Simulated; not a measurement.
# I5B2Sr2N, r2SCAN: a self-consistent calculation at fixed positions

Program: an electronic-structure code (development build), plane waves with its own PAW datasets. The cell is a stack of two films. It was generated, and needn't be a real material.

## Input

Lengths are in Å, energies in eV and positions fractional. Keys for the starting density, mixing and convergence are left out.

```yaml
crystal:
  lattice:
    - [8.17416, 0.003335, -0.029123]
    - [-0.487003, -4.105805, -0.00528]
    - [-0.031358, 0.015063, 8.852807]
  atoms:
    - { symbol: I, position: [0.621285, 0.309496, 0.417869] }
    - { symbol: I, position: [0.225503, 0.833661, 0.120742] }
    - { symbol: B, position: [0.435179, 0.81914, 0.432626] }
    - { symbol: B, position: [0.425526, 0.346024, 0.149847] }
    - { symbol: I, position: [0.139081, 0.275208, 0.423046] }
    - { symbol: I, position: [0.720562, 0.832305, 0.149081] }
    - { symbol: I, position: [0.815, 0.453833, 0.837097] }
    - { symbol: Sr, position: [0.458589, 0.825924, 0.908119] }
    - { symbol: Sr, position: [0.125311, 0.138833, 0.757243] }
    - { symbol: "N", position: [0.338411, 0.729534, 0.669028] }
kpoints:
  mp_grid: { grid: [3, 5, 2], shift: [0.5, 0.5, 0.5] }
magnetization:
  spin_polarized: false
scf:
  occupations: { method: gaussian, width: 0.0289 }
  lower_state_search: "off"
hamiltonian:
  pseudopotentials: { kind: paw }
  xc: r2scan
basis:
  ecutwfc: 500
```

## Result

- Free energy: -45442.8752 eV per cell, -4544.2875 eV per atom (its zero depends on the PAW datasets)
- Energy extrapolated to zero smearing: -45442.8729 eV per cell
- Valence electrons: 116
- k-points at the start of the run: 15
- Spin: not polarised

Electrons near each atom are the smooth valence density's integral over a sphere (radii in Å: I 1.40, B 1.15, Sr 1.40, N 1.02). The spheres may overlap, only waves up to 11 Å⁻¹ are summed, and the values aren't ionic charges.

| Atom | Electrons |
|---|---|
| I 1 | 14.99 |
| I 2 | 15.18 |
| B 3 | 2.05 |
| B 4 | 2.11 |
| I 5 | 15.10 |
| I 6 | 15.13 |
| I 7 | 15.16 |
| Sr 8 | 8.26 |
| Sr 9 | 8.04 |
| N 10 | 4.48 |

Long-wave Fourier components of the smooth valence density, as its integral over the cell times exp(-iG·r), in electrons:

| h k l | d, Å | Re | Im |
|---|---|---|---|
| 0 0 1 | 8.853 | 5.84 | -10.7 |
| 1 0 0 | 8.117 | -5.05 | -1.55 |
| 1 0 -1 | 6.005 | 0.92 | -1.50 |
| 1 0 1 | 5.960 | -1.54 | 14.8 |
| 0 0 2 | 4.426 | -0.54 | 10.4 |
| 0 1 0 | 4.106 | -0.11 | -0.70 |
| 2 0 0 | 4.058 | -27.9 | -20.4 |
| 1 0 -2 | 3.898 | 3.93 | -6.30 |
| 1 0 2 | 3.874 | -18.8 | -4.28 |
| 1 -1 0 | 3.852 | -5.69 | -3.20 |
| 0 1 -1 | 3.729 | 3.76 | 42.4 |
| 0 1 1 | 3.720 | 13.8 | 21.5 |
| 2 0 -1 | 3.700 | 9.08 | 9.94 |
| 2 0 1 | 3.679 | -34.9 | 30.1 |

This state isn't known to be the ground state.
